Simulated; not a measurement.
# CuO2Ca2Br2, r2SCAN with spin-orbit coupling: a self-consistent calculation at fixed positions

Program: an electronic-structure code (development build), plane waves with its own PAW datasets. The cell is strained, with displaced atoms. It was generated, and needn't be a real material.

## Input

Lengths are in Å, energies in eV and positions fractional. Keys for the starting density, mixing and convergence are left out.

```yaml
crystal:
  lattice:
    - [0.001864, 3.8333, -0.011935]
    - [3.85091, 0.001864, -0.005022]
    - [1.937575, 1.944168, -8.547329]
  atoms:
    - { symbol: Cu, position: [0.952888, 0.016733, 0.003865], spin: 1, spin_axis: [0.21583, 0.21657, -0.95211] }
    - { symbol: O, position: [0.488587, 0.032468, 0.991404] }
    - { symbol: O, position: [0.049124, 0.493955, 0.997649] }
    - { symbol: Ca, position: [0.411285, 0.378239, 0.181247] }
    - { symbol: Ca, position: [0.601078, 0.584969, 0.802985] }
    - { symbol: Br, position: [0.143217, 0.211777, 0.649914] }
    - { symbol: Br, position: [0.854596, 0.818618, 0.357675] }
kpoints:
  mp_grid: { grid: [5, 5, 2], shift: [0.0, 0.0, 0.5] }
magnetization:
  noncollinear: true
  spin_orbit: true
scf:
  occupations: { method: fermi_dirac }
hamiltonian:
  pseudopotentials: { kind: paw_fr }
  xc: r2scan
basis:
  ecutwfc: 500
```

## Result

- Free energy: -16996.8598 eV per cell, -2428.1228 eV per atom (its zero depends on the PAW datasets)
- Energy extrapolated to zero smearing: -16996.8437 eV per cell
- Valence electrons: 65
- k-points at the start of the run: 50
- Spin: spinor wavefunctions, with every site's spin moment under 0.01 μB

Electrons near each atom are the smooth valence density's integral over a sphere (radii in Å: Cu 1.40, O 0.95, Ca 1.40, Br 1.40). The spheres may overlap, only waves up to 11 Å⁻¹ are summed, and the values aren't ionic charges.

| Atom | Electrons |
|---|---|
| Cu 1 | 19.38 |
| O 2 | 5.75 |
| O 3 | 5.71 |
| Ca 4 | 8.47 |
| Ca 5 | 8.46 |
| Br 6 | 6.19 |
| Br 7 | 6.15 |

Long-wave Fourier components of the smooth valence density, as its integral over the cell times exp(-iG·r), in electrons:

| h k l | d, Å | Re | Im |
|---|---|---|---|
| 0 0 1 | 8.539 | 29.0 | 0.47 |
| 0 0 2 | 4.269 | 14.4 | -0.94 |
| 0 1 1 | 3.759 | 8.87 | -5.49 |
| 0 1 0 | 3.755 | 7.81 | -4.38 |
| 1 0 1 | 3.745 | 6.10 | 1.96 |
| 1 0 0 | 3.735 | 8.95 | 3.14 |
| 0 1 2 | 3.193 | 9.98 | -1.73 |
| 1 0 2 | 3.189 | 10.7 | 1.87 |
| 0 1 -1 | 3.186 | 11.5 | -1.84 |
| 1 0 -1 | 3.170 | 9.81 | 2.70 |
| 0 0 3 | 2.846 | 17.8 | -1.96 |
| 1 1 1 | 2.718 | 20.2 | 4.52 |
| 1 -1 0 | 2.715 | 19.2 | 4.59 |
| 1 1 2 | 2.595 | 6.76 | 4.15 |

This state isn't known to be the ground state.
